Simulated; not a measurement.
# Ni2F4, a composed functional: a self-consistent calculation at fixed positions

Program: an electronic-structure code (development build), plane waves with its own PAW datasets. The cell matches entry 2100985 of the Crystallography Open Database, at 0.992 times its volume per atom.

## Input

Lengths are in Å, energies in eV and positions fractional. Keys for the starting density, mixing and convergence are left out.

```yaml
crystal:
  lattice:
    - [4.63662639, 0.0, 0.0]
    - [0.0, 4.63662639, 0.0]
    - [0.0, 0.0, 3.07492981]
  atoms:
    - { symbol: Ni, position: [0.0, 0.0, 0.0], spin: 2.0 }
    - { symbol: Ni, position: [0.5, 0.5, 0.5], spin: 2.0 }
    - { symbol: F, position: [0.30356, 0.30356, 0.0] }
    - { symbol: F, position: [0.19644, 0.80356, 0.5] }
    - { symbol: F, position: [0.69644, 0.69644, 0.0] }
    - { symbol: F, position: [0.80356, 0.19644, 0.5] }
kpoints:
  mp_grid: { grid: [2, 2, 4], shift: [0, 0, 0] }
magnetization:
  spin_polarized: true
scf:
  occupations: { method: fermi_dirac, width: 0.037 }
  lower_state_search: full
hamiltonian:
  pseudopotentials: { kind: paw }
  xc: { exchange: pbesol, correlation: pbesol, exx: { coeff: 0.328 } }
basis:
  ecutwfc: 420
```

## Result

The hybrid ran on the mesh above. Its free energy and density were then corrected to a 4×4×6 mesh, by adding the change that a PBEsol run showed between the two meshes.

- Free energy: -14849.0596 eV per cell, -2474.8433 eV per atom (its zero depends on the PAW datasets)
- Valence electrons: 64
- Spin: collinear
- Total spin moment of the cell: about 0.0 μB

Electrons near each atom are the smooth valence density's integral over a sphere (radii in Å: Ni 1.38, F 0.96). The spheres may overlap, only waves up to 11 Å⁻¹ are summed, and the values aren't ionic charges. The spin moments are the program's own, from other spheres that don't overlap.

| Atom | Electrons | Spin moment, μB |
|---|---|---|
| Ni 1 | 17.59 | -1.78 |
| Ni 2 | 17.59 | 1.78 |
| F 3 | 6.78 | 0.03 |
| F 4 | 6.78 | -0.03 |
| F 5 | 6.78 | 0.03 |
| F 6 | 6.78 | -0.03 |

Long-wave Fourier components of the smooth valence density, as its integral over the cell times exp(-iG·r), in electrons:

| h k l | d, Å | Re | Im |
|---|---|---|---|
| 1 1 0 | 3.279 | 30.2 | 0.00 |
| 1 -1 0 | 3.279 | 30.2 | 0.00 |
| 0 1 1 | 2.563 | 18.2 | 0.00 |
| 0 1 -1 | 2.563 | 18.2 | 0.00 |
| 1 0 1 | 2.563 | 18.2 | 0.00 |
| 1 0 -1 | 2.563 | 18.2 | 0.00 |
| 0 2 0 | 2.318 | 8.98 | 0.00 |
| 2 0 0 | 2.318 | 8.98 | 0.00 |
| 1 1 1 | 2.243 | -16.0 | 0.00 |
| 1 1 -1 | 2.243 | -16.0 | 0.00 |
| 1 -1 1 | 2.243 | 16.0 | 0.00 |
| 1 -1 -1 | 2.243 | 16.0 | 0.00 |
| 1 2 0 | 2.074 | 9.80 | 0.00 |
| 1 -2 0 | 2.074 | -9.80 | 0.00 |

This state isn't known to be the ground state.
